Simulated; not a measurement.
# K3Ag2F7, r2SCAN +U: a self-consistent calculation at fixed positions

Program: an electronic-structure code (development build), plane waves with its own PAW datasets. The cell is a known structure type with other elements put in, at an estimated volume. It was generated, and needn't be a real material.

## Input

Lengths are in Å, energies in eV and positions fractional. Keys for the starting density, mixing and convergence are left out.

```yaml
crystal:
  lattice:
    - [0.0, 4.170834, 0.0]
    - [4.170834, 0.0, 0.0]
    - [2.085417, 2.085417, -10.874474]
  atoms:
    - { symbol: K, position: [0.3149, 0.3149, 0.3702] }
    - { symbol: K, position: [0.6851, 0.6851, 0.6298] }
    - { symbol: K, position: [0.5, 0.5, 0.0] }
    - { symbol: Ag, position: [0.0964, 0.0964, 0.8072] }
    - { symbol: Ag, position: [0.9036, 0.9036, 0.1928] }
    - { symbol: F, position: [0.1912, 0.1912, 0.6176] }
    - { symbol: F, position: [0.8088, 0.8088, 0.3824] }
    - { symbol: F, position: [0.0949, 0.5949, 0.8102] }
    - { symbol: F, position: [0.5949, 0.0949, 0.8102] }
    - { symbol: F, position: [0.9051, 0.4051, 0.1898] }
    - { symbol: F, position: [0.4051, 0.9051, 0.1898] }
    - { symbol: F, position: [0.0, 0.0, 0.0] }
kpoints:
  mp_grid: { grid: [5, 5, 2], shift: [0.5, 0.5, 0.5] }
magnetization:
  spin_polarized: false
scf:
  occupations: { method: fermi_dirac }
  lower_state_search: "off"
hamiltonian:
  pseudopotentials: { kind: paw }
  xc: r2scan
  hubbard:
    projectors: all-electron-ortho-atomic
    sites: [{ species: Ag, l: d, u_eff: 7.48 }]
basis:
  ecutwfc: 500
```

## Result

- Free energy: -25505.5281 eV per cell, -2125.4607 eV per atom (its zero depends on the PAW datasets)
- Energy extrapolated to zero smearing: -25505.4711 eV per cell
- Valence electrons: 114
- k-points at the start of the run: 15
- Spin: not polarised

Electrons near each atom are the smooth valence density's integral over a sphere (radii in Å: K 1.40, Ag 1.40, F 0.96). The spheres may overlap, only waves up to 11 Å⁻¹ are summed, and the values aren't ionic charges.

| Atom | Electrons |
|---|---|
| K 1 | 7.82 |
| K 2 | 7.82 |
| K 3 | 7.81 |
| Ag 4 | 18.41 |
| Ag 5 | 18.41 |
| F 6 | 6.71 |
| F 7 | 6.71 |
| F 8 | 6.72 |
| F 9 | 6.72 |
| F 10 | 6.72 |
| F 11 | 6.72 |
| F 12 | 6.70 |

Eigenvalues of the Hubbard occupation matrices (for one spin):

- Ag 4 4d: 0.88 0.90 1.00 1.00 1.00
- Ag 5 4d: 0.88 0.90 1.00 1.00 1.00

Long-wave Fourier components of the smooth valence density, as its integral over the cell times exp(-iG·r), in electrons:

| h k l | d, Å | Re | Im |
|---|---|---|---|
| 0 0 1 | 10.874 | 16.6 | 0.00 |
| 0 0 2 | 5.437 | -29.8 | 0.00 |
| 0 1 0 | 4.096 | 24.0 | 0.00 |
| 0 1 1 | 4.096 | 24.0 | 0.00 |
| 1 0 0 | 4.096 | 24.0 | 0.00 |
| 1 0 1 | 4.096 | 24.0 | 0.00 |
| 0 0 3 | 3.625 | -18.5 | 0.00 |
| 0 1 2 | 3.615 | -6.56 | 0.00 |
| 0 1 -1 | 3.615 | -6.56 | 0.00 |
| 1 0 2 | 3.615 | -6.56 | 0.00 |
| 1 0 -1 | 3.615 | -6.56 | 0.00 |
| 0 1 3 | 3.010 | -23.0 | 0.00 |
| 0 1 -2 | 3.010 | -23.0 | 0.00 |
| 1 0 3 | 3.010 | -23.0 | 0.00 |

This state isn't known to be the ground state.
